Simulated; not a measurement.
# Ba2WO6Fe, r2SCAN: a self-consistent calculation at fixed positions

Program: an electronic-structure code (development build), plane waves with its own PAW datasets. The cell is strained, with displaced atoms. It was generated, and needn't be a real material.

## Input

Lengths are in Å, energies in eV and positions fractional. Keys for the starting density, mixing and convergence are left out.

```yaml
crystal:
  lattice:
    - [-0.054557, 4.177089, 4.142436]
    - [4.059835, -0.017968, 4.105847]
    - [4.013753, 4.094418, 0.028113]
  atoms:
    - { symbol: Ba, position: [0.234865, 0.246892, 0.254549] }
    - { symbol: Ba, position: [0.751287, 0.763343, 0.739028] }
    - { symbol: W, position: [0.999705, 0.003547, 0.993175] }
    - { symbol: O, position: [0.766116, 0.239125, 0.223261] }
    - { symbol: O, position: [0.233286, 0.77665, 0.223836] }
    - { symbol: O, position: [0.227754, 0.789656, 0.74119] }
    - { symbol: O, position: [0.780451, 0.232215, 0.74451] }
    - { symbol: O, position: [0.225606, 0.258274, 0.772762] }
    - { symbol: O, position: [0.771019, 0.762464, 0.223516] }
    - { symbol: Fe, position: [0.467492, 0.495237, 0.502904] }
kpoints:
  mp_grid: { grid: [4, 4, 4], shift: [0.5, 0.5, 0.0] }
magnetization:
  spin_polarized: false
scf:
  occupations: { method: fermi_dirac }
  lower_state_search: "off"
hamiltonian:
  pseudopotentials: { kind: paw }
  xc: r2scan
basis:
  ecutwfc: 500
```

## Result

- Free energy: -30232.4980 eV per cell, -3023.2498 eV per atom (its zero depends on the PAW datasets)
- Energy extrapolated to zero smearing: -30232.4972 eV per cell
- Valence electrons: 86
- k-points at the start of the run: 32
- Spin: not polarised

Electrons near each atom are the smooth valence density's integral over a sphere (radii in Å: Ba 1.40, W 1.40, O 0.95, Fe 1.40). The spheres may overlap, only waves up to 11 Å⁻¹ are summed, and the values aren't ionic charges.

| Atom | Electrons |
|---|---|
| Ba 1 | 7.38 |
| Ba 2 | 7.37 |
| W 3 | 13.46 |
| O 4 | 5.76 |
| O 5 | 5.76 |
| O 6 | 5.77 |
| O 7 | 5.74 |
| O 8 | 5.76 |
| O 9 | 5.73 |
| Fe 10 | 15.39 |

Long-wave Fourier components of the smooth valence density, as its integral over the cell times exp(-iG·r), in electrons:

| h k l | d, Å | Re | Im |
|---|---|---|---|
| 1 0 0 | 4.808 | 2.04 | -2.74 |
| 0 1 0 | 4.752 | 0.61 | -0.89 |
| 1 1 1 | 4.723 | -1.94 | -2.62 |
| 0 0 1 | 4.681 | -1.06 | 0.84 |
| 1 0 1 | 4.143 | 22.0 | 3.18 |
| 1 1 0 | 4.110 | 21.8 | 1.80 |
| 0 1 1 | 4.063 | 22.1 | 0.45 |
| 2 1 1 | 2.941 | 15.0 | 6.23 |
| 1 -1 0 | 2.937 | 16.3 | 2.49 |
| 0 1 -1 | 2.895 | 15.6 | -0.22 |
| 1 0 -1 | 2.892 | 15.6 | 1.91 |
| 1 2 1 | 2.887 | 15.3 | 4.12 |
| 1 1 2 | 2.866 | 15.3 | 0.24 |
| 2 0 1 | 2.521 | -4.30 | -3.46 |

This state isn't known to be the ground state.
